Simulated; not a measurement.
# AlLiSi, a composed functional: a self-consistent calculation at fixed positions

Program: an electronic-structure code (development build), plane waves with its own PAW datasets. The cell matches entry 8103924 of the Crystallography Open Database, at 0.996 times its volume per atom.

## Input

Lengths are in Å, energies in eV and positions fractional. Keys for the starting density, mixing and convergence are left out.

```yaml
crystal:
  lattice:
    - [0.0, 2.961852, 2.961852]
    - [2.961852, 0.0, 2.961852]
    - [2.961852, 2.961852, 0.0]
  atoms:
    - { symbol: Al, position: [0.0, 0.0, 0.0] }
    - { symbol: Li, position: [0.5, 0.5, 0.5] }
    - { symbol: Si, position: [0.25, 0.25, 0.25] }
kpoints:
  mp_grid: { grid: [3, 3, 3], shift: [0, 0, 0] }
magnetization:
  spin_polarized: false
scf:
  occupations: { method: fermi_dirac }
hamiltonian:
  pseudopotentials: { kind: paw }
  xc:
    exchange: pbe
    correlation: pbe
    exx: { coeff: 0.41, omega: 0.283 }
basis:
  ecutwfc: 420
```

## Result

The hybrid ran on the mesh above. Its free energy and density were then corrected to a 5×5×5 mesh, by adding the change that a PBE run showed between the two meshes.

- Free energy: -1380.2087 eV per cell, -460.0696 eV per atom (its zero depends on the PAW datasets)
- Valence electrons: 10
- k-points at the start of the run: 4
- Spin: not polarised

Electrons near each atom are the smooth valence density's integral over a sphere (radii in Å: Al 1.40, Li 1.40, Si 1.40). The spheres may overlap, only waves up to 11 Å⁻¹ are summed, and the values aren't ionic charges.

| Atom | Electrons |
|---|---|
| Al 1 | 2.07 |
| Li 2 | 2.91 |
| Si 3 | 3.48 |

Long-wave Fourier components of the smooth valence density, as its integral over the cell times exp(-iG·r), in electrons:

| h k l | d, Å | Re | Im |
|---|---|---|---|
| 0 0 1 | 3.420 | -1.20 | -1.57 |
| 0 1 0 | 3.420 | -1.20 | -1.57 |
| 1 0 0 | 3.420 | -1.20 | -1.57 |
| 1 1 1 | 3.420 | -1.20 | 1.57 |
| 0 1 1 | 2.962 | 1.20 | 0.00 |
| 1 0 1 | 2.962 | 1.20 | 0.00 |
| 1 1 0 | 2.962 | 1.20 | 0.00 |
| 0 1 -1 | 2.094 | 1.47 | 0.00 |
| 1 0 -1 | 2.094 | 1.47 | 0.00 |
| 1 1 2 | 2.094 | 1.47 | 0.00 |
| 1 2 1 | 2.094 | 1.47 | 0.00 |
| 1 -1 0 | 2.094 | 1.47 | 0.00 |
| 2 1 1 | 2.094 | 1.47 | 0.00 |
| 0 1 2 | 1.786 | -1.60 | -0.22 |

This state isn't known to be the ground state.
